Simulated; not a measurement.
# O6MoSi2Nd, a composed functional: a self-consistent calculation at fixed positions

Program: an electronic-structure code (development build), plane waves with its own PAW datasets. The cell is disordered. It was generated, and needn't be a real material.

## Input

Lengths are in Å, energies in eV and positions fractional. Keys for the starting density, mixing and convergence are left out.

```yaml
crystal:
  lattice:
    - [4.177455, -0.479534, -0.010404]
    - [0.658795, 6.095341, -1.243255]
    - [0.247977, -0.25196, 4.498964]
  atoms:
    - { symbol: O, position: [0.456691, 0.810714, 0.683712] }
    - { symbol: O, position: [0.89229, 0.891667, 0.859956] }
    - { symbol: O, position: [0.944646, 0.589719, 0.213321] }
    - { symbol: O, position: [0.357038, 0.006617, 0.508454] }
    - { symbol: O, position: [0.79144, 0.647653, 0.610535] }
    - { symbol: O, position: [0.063479, 0.816048, 0.48842] }
    - { symbol: Mo, position: [0.370521, 0.177337, 0.999049] }
    - { symbol: Si, position: [0.344059, 0.511785, 0.729301] }
    - { symbol: Si, position: [0.388348, 0.796811, 0.122173] }
    - { symbol: Nd, position: [0.859519, 0.224569, 0.500041] }
kpoints:
  mp_grid: { grid: [4, 3, 4], shift: [0.0, 0.0, 0.0] }
magnetization:
  spin_polarized: false
scf:
  occupations: { method: tetrahedron }
  lower_state_search: "off"
hamiltonian:
  pseudopotentials: { kind: paw }
  xc: { exchange: { b88: 0.44, rpw86: 0.56 }, correlation: pbe }
basis:
  ecutwfc: 420
```

## Result

- Free energy: -17049.4788 eV per cell, -1704.9479 eV per atom (its zero depends on the PAW datasets)
- Valence electrons: 72
- k-points at the start of the run: 26
- Spin: not polarised

Electrons near each atom are the smooth valence density's integral over a sphere (radii in Å: O 0.95, Mo 1.40, Si 1.40, Nd 1.40). The spheres may overlap, only waves up to 11 Å⁻¹ are summed, and the values aren't ionic charges.

| Atom | Electrons |
|---|---|
| O 1 | 5.70 |
| O 2 | 5.49 |
| O 3 | 5.43 |
| O 4 | 5.74 |
| O 5 | 5.56 |
| O 6 | 5.62 |
| Mo 7 | 12.53 |
| Si 8 | 3.68 |
| Si 9 | 3.83 |
| Nd 10 | 11.68 |

Long-wave Fourier components of the smooth valence density, as its integral over the cell times exp(-iG·r), in electrons:

| h k l | d, Å | Re | Im |
|---|---|---|---|
| 0 1 0 | 6.062 | 11.0 | 1.92 |
| 0 0 1 | 4.366 | -9.45 | 7.52 |
| 1 0 0 | 4.197 | 2.92 | -0.71 |
| 0 1 -1 | 4.048 | 4.68 | -10.0 |
| 1 1 0 | 3.465 | -8.42 | -2.52 |
| 1 -1 0 | 3.437 | -3.22 | -12.5 |
| 0 1 1 | 3.189 | -5.44 | -0.47 |
| 1 0 1 | 3.119 | -9.31 | -12.1 |
| 0 2 0 | 3.031 | -10.9 | -5.82 |
| 1 -1 1 | 2.987 | 4.99 | 2.55 |
| 1 0 -1 | 2.941 | -5.22 | -1.31 |
| 1 1 -1 | 2.845 | -11.0 | 8.79 |
| 0 2 -1 | 2.840 | 8.81 | 0.28 |
| 1 1 1 | 2.599 | -6.57 | 11.3 |

This state isn't known to be the ground state.
